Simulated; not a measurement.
# Co2F4, LDA: a self-consistent calculation at fixed positions

Program: an electronic-structure code (development build), plane waves with its own PAW datasets. The cell is a slab in vacuum. It was generated, and needn't be a real material.

## Input

Lengths are in Å, energies in eV and positions fractional. Keys for the starting density, mixing and convergence are left out.

```yaml
crystal:
  lattice:
    - [10.702261, 0.0, 0.0]
    - [-0.012435, -3.212557, 0.0]
    - [0.0, 0.0, 18.73896419]
  atoms:
    - { symbol: Co, position: [0.958876, 0.960028, 0.45360031] }
    - { symbol: Co, position: [0.241045, 0.514359, 0.51980945] }
    - { symbol: F, position: [0.106352, 0.05403, 0.48999914] }
    - { symbol: F, position: [0.589269, 0.468048, 0.51116884] }
    - { symbol: F, position: [0.34642, 0.93478, 0.54639969] }
    - { symbol: F, position: [0.883937, 0.541549, 0.52000021] }
kpoints:
  mp_grid: { grid: [2, 6, 1], shift: [0.0, 0.0, 0.0] }
magnetization:
  spin_polarized: false
scf:
  occupations: { method: fermi_dirac }
  lower_state_search: "off"
hamiltonian:
  pseudopotentials: { kind: paw }
  xc: lda
efield:
  axis: 3
  dipole_correction: true
basis:
  ecutwfc: 420
```

## Result

- Free energy: -13288.0300 eV per cell, -2214.6717 eV per atom (its zero depends on the PAW datasets)
- Energy extrapolated to zero smearing: -13287.6524 eV per cell
- Valence electrons: 62
- k-points at the start of the run: 8
- Spin: not polarised

Electrons near each atom are the smooth valence density's integral over a sphere (radii in Å: Co 1.39, F 0.96). The spheres may overlap, only waves up to 11 Å⁻¹ are summed, and the values aren't ionic charges.

| Atom | Electrons |
|---|---|
| Co 1 | 16.55 |
| Co 2 | 16.26 |
| F 3 | 6.70 |
| F 4 | 6.36 |
| F 5 | 6.59 |
| F 6 | 6.53 |

Long-wave Fourier components of the smooth valence density, as the integral over the cell of the density times exp(-iG·r), in electrons:

| h k l | d, Å | Re | Im |
|---|---|---|---|
| 0 0 1 | 18.739 | -60.2 | 0.30 |
| 1 0 0 | 10.702 | 17.3 | -13.6 |
| 0 0 2 | 9.370 | 55.4 | -0.78 |
| 1 0 1 | 9.293 | -13.0 | 7.79 |
| 1 0 -1 | 9.293 | -20.3 | 19.0 |
| 1 0 2 | 7.050 | 7.85 | -2.16 |
| 1 0 -2 | 7.050 | 21.6 | -23.0 |
| 0 0 3 | 6.246 | -47.9 | 1.55 |
| 1 0 3 | 5.395 | -2.53 | -2.58 |
| 1 0 -3 | 5.395 | -21.3 | 25.4 |
| 2 0 0 | 5.351 | 1.06 | 6.02 |
| 2 0 1 | 5.145 | -0.96 | -11.4 |
| 2 0 -1 | 5.145 | -0.43 | 0.62 |
| 0 0 4 | 4.685 | 39.0 | -2.62 |

This state isn't known to be the ground state. Spin polarisation was switched off, and a magnetic state may lie much lower.
